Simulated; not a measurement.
# Ta5As4, PBE: a self-consistent calculation at fixed positions

Program: an electronic-structure code (development build), plane waves with its own PAW datasets. The cell is disordered. It was generated, and needn't be a real material.

## Input

Lengths are in Å, energies in eV and positions fractional. Keys for the starting density, mixing and convergence are left out.

```yaml
crystal:
  lattice:
    - [5.459681, -1.177443, 0.844313]
    - [0.398762, 5.687471, -1.671291]
    - [0.184524, 0.142889, 5.739551]
  atoms:
    - { symbol: Ta, position: [0.64048, 0.562794, 0.453909] }
    - { symbol: As, position: [0.008595, 0.813227, 0.257917] }
    - { symbol: As, position: [0.341762, 0.843788, 0.421319] }
    - { symbol: As, position: [0.720974, 0.051798, 0.436493] }
    - { symbol: As, position: [0.492255, 0.167945, 0.169064] }
    - { symbol: Ta, position: [0.101879, 0.36522, 0.364998] }
    - { symbol: Ta, position: [0.732181, 0.827296, 0.940914] }
    - { symbol: Ta, position: [0.226046, 0.697572, 0.823994] }
    - { symbol: Ta, position: [0.379503, 0.238655, 0.768284] }
kpoints:
  mp_grid: { grid: [3, 3, 3], shift: [0.0, 0.0, 0.0] }
magnetization:
  spin_polarized: false
scf:
  occupations: { method: fermi_dirac }
  lower_state_search: "off"
hamiltonian:
  pseudopotentials: { kind: paw }
  xc: pbe
basis:
  ecutwfc: 420
```

## Result

- Free energy: -69077.4305 eV per cell, -7675.2701 eV per atom (its zero depends on the PAW datasets)
- Energy extrapolated to zero smearing: -69077.2958 eV per cell
- Valence electrons: 125
- k-points at the start of the run: 14
- Spin: not polarised

Electrons near each atom are the smooth valence density's integral over a sphere (radii in Å: Ta 1.40, As 1.40). The spheres may overlap, only waves up to 11 Å⁻¹ are summed, and the values aren't ionic charges.

| Atom | Electrons |
|---|---|
| Ta 1 | 11.30 |
| As 2 | 14.78 |
| As 3 | 14.78 |
| As 4 | 14.70 |
| As 5 | 14.52 |
| Ta 6 | 11.06 |
| Ta 7 | 11.09 |
| Ta 8 | 11.19 |
| Ta 9 | 11.04 |

Long-wave Fourier components of the smooth valence density, as its integral over the cell times exp(-iG·r), in electrons:

| h k l | d, Å | Re | Im |
|---|---|---|---|
| 0 1 0 | 5.689 | 16.8 | 12.3 |
| 1 0 0 | 5.508 | -14.9 | -4.70 |
| 0 0 1 | 5.502 | -19.2 | -23.0 |
| 0 1 -1 | 4.511 | 1.77 | 11.8 |
| 1 -1 0 | 4.264 | -7.77 | -7.30 |
| 1 0 1 | 4.189 | 8.38 | -8.60 |
| 1 -1 1 | 3.945 | 1.72 | -3.99 |
| 1 1 0 | 3.708 | -6.86 | 23.2 |
| 1 0 -1 | 3.651 | -5.68 | 4.41 |
| 0 1 1 | 3.564 | -0.13 | -10.9 |
| 1 1 -1 | 3.162 | -14.3 | 13.9 |
| 1 1 1 | 2.995 | -3.47 | 13.9 |
| 1 -1 -1 | 2.990 | 15.8 | -16.1 |
| 0 2 0 | 2.845 | -18.5 | 3.90 |

This state isn't known to be the ground state.
